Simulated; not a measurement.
# CaZn2Sb2, a composed functional: a self-consistent calculation at fixed positions

Program: an electronic-structure code (development build), plane waves with its own PAW datasets. The cell is a known structure type with other elements put in, at an estimated volume. It was generated, and needn't be a real material.

## Input

Lengths are in Å, energies in eV and positions fractional. Keys for the starting density, mixing and convergence are left out.

```yaml
crystal:
  lattice:
    - [4.596529, 0.0, 0.0]
    - [-2.298264, 3.980712, 0.0]
    - [0.0, 0.0, 7.476757]
  atoms:
    - { symbol: Ca, position: [0.0, 0.0, 0.0] }
    - { symbol: Zn, position: [0.3333, 0.6667, 0.6315] }
    - { symbol: Zn, position: [0.6667, 0.3333, 0.3685] }
    - { symbol: Sb, position: [0.3333, 0.6667, 0.246] }
    - { symbol: Sb, position: [0.6667, 0.3333, 0.754] }
kpoints:
  mp_grid: { grid: [5, 5, 3], shift: [0.0, 0.0, 0.0] }
magnetization:
  spin_polarized: false
scf:
  occupations: { method: fermi_dirac }
  lower_state_search: "off"
hamiltonian:
  pseudopotentials: { kind: paw }
  xc: { exchange: { rpbe: 0.37, pbe: 0.63 }, correlation: lyp }
basis:
  ecutwfc: 420
```

## Result

- Free energy: -21432.1171 eV per cell, -4286.4234 eV per atom (its zero depends on the PAW datasets)
- Energy extrapolated to zero smearing: -21432.1119 eV per cell
- Valence electrons: 64
- k-points at the start of the run: 24
- Spin: not polarised

Electrons near each atom are the smooth valence density's integral over a sphere (radii in Å: Ca 1.40, Zn 1.40, Sb 1.40). The spheres may overlap, only waves up to 11 Å⁻¹ are summed, and the values aren't ionic charges.

| Atom | Electrons |
|---|---|
| Ca 1 | 8.44 |
| Zn 2 | 11.05 |
| Zn 3 | 11.05 |
| Sb 4 | 13.21 |
| Sb 5 | 13.21 |

Long-wave Fourier components of the smooth valence density, as its integral over the cell times exp(-iG·r), in electrons:

| h k l | d, Å | Re | Im |
|---|---|---|---|
| 0 0 1 | 7.477 | -5.69 | 0.00 |
| 0 1 0 | 3.981 | -13.7 | 0.00 |
| 1 0 0 | 3.981 | -13.7 | 0.00 |
| 1 -1 0 | 3.981 | -13.7 | 0.00 |
| 0 0 2 | 3.738 | -15.9 | 0.00 |
| 0 1 1 | 3.514 | 18.0 | 0.00 |
| 0 1 -1 | 3.514 | 6.34 | 0.00 |
| 1 0 1 | 3.514 | 6.34 | 0.00 |
| 1 0 -1 | 3.514 | 18.0 | 0.00 |
| 1 -1 1 | 3.514 | 18.0 | 0.00 |
| 1 -1 -1 | 3.514 | 6.34 | 0.00 |
| 0 1 2 | 2.725 | 28.5 | 0.00 |
| 0 1 -2 | 2.725 | -0.51 | 0.00 |
| 1 0 2 | 2.725 | -0.51 | 0.00 |

This state isn't known to be the ground state.
